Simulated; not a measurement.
# As4O12Cr4, PBE +U: a self-consistent calculation at fixed positions

Program: an electronic-structure code (development build), plane waves with its own PAW datasets. The cell is a known structure type with other elements put in, at an estimated volume. It was generated, and needn't be a real material.

## Input

Lengths are in Å, energies in eV and positions fractional. Keys for the starting density, mixing and convergence are left out.

```yaml
crystal:
  lattice:
    - [2.49511265, 4.32165768, 0.0]
    - [-2.49511265, 4.32165768, 0.0]
    - [0.0, -5.76220958, 8.28900703]
  atoms:
    - { symbol: As, position: [0.0, 0.0, 0.0] }
    - { symbol: As, position: [0.0, 0.0, 0.5] }
    - { symbol: As, position: [0.5, 0.5, 0.25] }
    - { symbol: As, position: [0.5, 0.5, 0.75] }
    - { symbol: O, position: [0.4907, 0.4354, 0.43715] }
    - { symbol: O, position: [0.4907, 0.4354, 0.93715] }
    - { symbol: O, position: [0.9482, 0.4907, 0.43715] }
    - { symbol: O, position: [0.9482, 0.4907, 0.93715] }
    - { symbol: O, position: [0.4354, 0.9482, 0.43715] }
    - { symbol: O, position: [0.4354, 0.9482, 0.93715] }
    - { symbol: O, position: [0.4482, 0.9354, 0.18715] }
    - { symbol: O, position: [0.4482, 0.9354, 0.68715] }
    - { symbol: O, position: [0.9354, 0.9907, 0.18715] }
    - { symbol: O, position: [0.9354, 0.9907, 0.68715] }
    - { symbol: O, position: [0.9907, 0.4482, 0.18715] }
    - { symbol: O, position: [0.9907, 0.4482, 0.68715] }
    - { symbol: Cr, position: [0.2222, 0.2222, 0.3333] }
    - { symbol: Cr, position: [0.2222, 0.2222, 0.8333] }
    - { symbol: Cr, position: [0.7222, 0.7222, 0.0833] }
    - { symbol: Cr, position: [0.7222, 0.7222, 0.5833] }
kpoints:
  mp_grid: { grid: [5, 5, 2], shift: [0.0, 0.0, 0.0] }
magnetization:
  spin_polarized: true
scf:
  occupations: { method: fermi_dirac }
hamiltonian:
  pseudopotentials: { kind: paw }
  xc: pbe
  hubbard:
    projectors: atomic
    sites: [{ species: Cr, l: d, u: 4.73, j: 0.76 }]
basis:
  ecutwfc: 420
```

## Result

- Free energy: -39717.5677 eV per cell, -1985.8784 eV per atom (its zero depends on the PAW datasets)
- Energy extrapolated to zero smearing: -39717.5604 eV per cell
- Valence electrons: 188
- k-points at the start of the run: 26 (the crystal's symmetry wasn't imposed)
- Spin: collinear
- Total spin moment of the cell: about 0.0 μB

Electrons near each atom are the smooth valence density's integral over a sphere (radii in Å: As 1.40, O 0.95, Cr 1.40). The spheres may overlap, only waves up to 11 Å⁻¹ are summed, and the values aren't ionic charges. The spin moments are the program's own, from other spheres that don't overlap.

| Atom | Electrons | Spin moment, μB |
|---|---|---|
| As 1 | 13.91 | 0.02 |
| As 2 | 13.91 | 0.02 |
| As 3 | 13.91 | -0.02 |
| As 4 | 13.91 | -0.02 |
| O 5 | 5.89 | -0.01 |
| O 6 | 5.89 | -0.01 |
| O 7 | 5.89 | -0.01 |
| O 8 | 5.89 | -0.01 |
| O 9 | 5.89 | -0.01 |
| O 10 | 5.89 | -0.01 |
| O 11 | 5.89 | 0.01 |
| O 12 | 5.89 | 0.01 |
| O 13 | 5.89 | 0.01 |
| O 14 | 5.89 | 0.01 |
| O 15 | 5.89 | 0.01 |
| O 16 | 5.89 | 0.01 |
| Cr 17 | 16.65 | -1.94 |
| Cr 18 | 16.65 | -1.94 |
| Cr 19 | 16.65 | 1.94 |
| Cr 20 | 16.65 | 1.94 |

Long-wave Fourier components of the smooth valence density, as its integral over the cell times exp(-iG·r), in electrons:

| h k l | d, Å | Re | Im |
|---|---|---|---|
| 0 1 -2 | 3.549 | -10.4 | 25.6 |
| 1 0 -2 | 3.549 | -10.4 | 25.6 |
| 1 1 0 | 3.549 | -10.4 | -25.6 |
| 0 1 2 | 2.523 | 51.2 | 9.23 |
| 1 0 2 | 2.523 | 51.2 | 9.23 |
| 1 1 -4 | 2.523 | 51.2 | -9.23 |
| 1 -1 0 | 2.495 | 51.6 | 0.00 |
| 1 2 -2 | 2.495 | 51.6 | 0.00 |
| 2 1 -2 | 2.495 | 51.6 | 0.00 |
| 1 -1 2 | 2.138 | 6.52 | -6.40 |
| 1 -1 -2 | 2.138 | -6.52 | -6.40 |
| 1 2 0 | 2.138 | 6.53 | -6.40 |
| 2 1 0 | 2.138 | -6.53 | 6.40 |
| 1 2 -4 | 2.138 | -6.53 | -6.40 |

This state isn't known to be the ground state.
